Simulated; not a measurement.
# S4AgAl2, a composed functional: a self-consistent calculation at fixed positions

Program: an electronic-structure code (development build), plane waves with its own PAW datasets. The cell is a known structure type with other elements put in, then strained and with its atoms displaced. It was generated, and needn't be a real material.

## Input

Lengths are in Å, energies in eV and positions fractional. Keys for the starting density, mixing and convergence are left out.

```yaml
crystal:
  lattice:
    - [0.093402, 5.543261, -0.0187]
    - [5.553189, 0.093402, 0.041656]
    - [2.784664, 2.835673, -5.139075]
  atoms:
    - { symbol: S, position: [0.314445, 0.343719, 0.752068] }
    - { symbol: S, position: [0.585518, 0.122392, 0.25642] }
    - { symbol: S, position: [0.901144, 0.927152, 0.744248] }
    - { symbol: S, position: [0.127464, 0.646607, 0.244534] }
    - { symbol: Ag, position: [0.451193, 0.476031, 0.017138] }
    - { symbol: Al, position: [0.742504, 0.276889, 0.469714] }
    - { symbol: Al, position: [0.012695, 0.026325, 0.975319] }
kpoints:
  mp_grid: { grid: [4, 4, 4], shift: [0.5, 0.0, 0.5] }
magnetization:
  spin_polarized: false
scf:
  occupations: { method: fermi_dirac, width: 0.023 }
  lower_state_search: "off"
hamiltonian:
  pseudopotentials: { kind: paw }
  xc: { exchange: b88, correlation: lda }
basis:
  ecutwfc: 420
```

## Result

- Free energy: -12461.3841 eV per cell, -1780.1977 eV per atom (its zero depends on the PAW datasets)
- Energy extrapolated to zero smearing: -12461.3770 eV per cell
- Valence electrons: 49
- k-points at the start of the run: 32
- Spin: not polarised

Electrons near each atom are the smooth valence density's integral over a sphere (radii in Å: S 1.32, Ag 1.40, Al 1.40). The spheres may overlap, only waves up to 11 Å⁻¹ are summed, and the values aren't ionic charges.

| Atom | Electrons |
|---|---|
| S 1 | 5.59 |
| S 2 | 5.45 |
| S 3 | 5.41 |
| S 4 | 5.48 |
| Ag 5 | 18.29 |
| Al 6 | 2.02 |
| Al 7 | 2.84 |

Long-wave Fourier components of the smooth valence density, as its integral over the cell times exp(-iG·r), in electrons:

| h k l | d, Å | Re | Im |
|---|---|---|---|
| 0 0 1 | 5.150 | 16.1 | -1.71 |
| 0 1 0 | 4.917 | -12.5 | -5.37 |
| 1 0 1 | 4.894 | -13.1 | -2.11 |
| 1 0 0 | 4.865 | -12.6 | -5.99 |
| 0 1 1 | 4.855 | -12.7 | 1.87 |
| 1 1 1 | 3.989 | 14.8 | 4.93 |
| 1 -1 0 | 3.857 | 14.5 | 2.13 |
| 1 1 0 | 3.163 | 12.2 | 16.4 |
| 1 1 2 | 3.145 | 14.4 | -7.62 |
| 1 -1 1 | 3.110 | 11.9 | 12.2 |
| 1 -1 -1 | 3.064 | 15.3 | -7.70 |
| 0 1 -1 | 2.940 | -13.1 | -3.65 |
| 1 0 2 | 2.928 | -12.9 | 0.18 |
| 1 0 -1 | 2.909 | -11.3 | -7.11 |

This state isn't known to be the ground state.
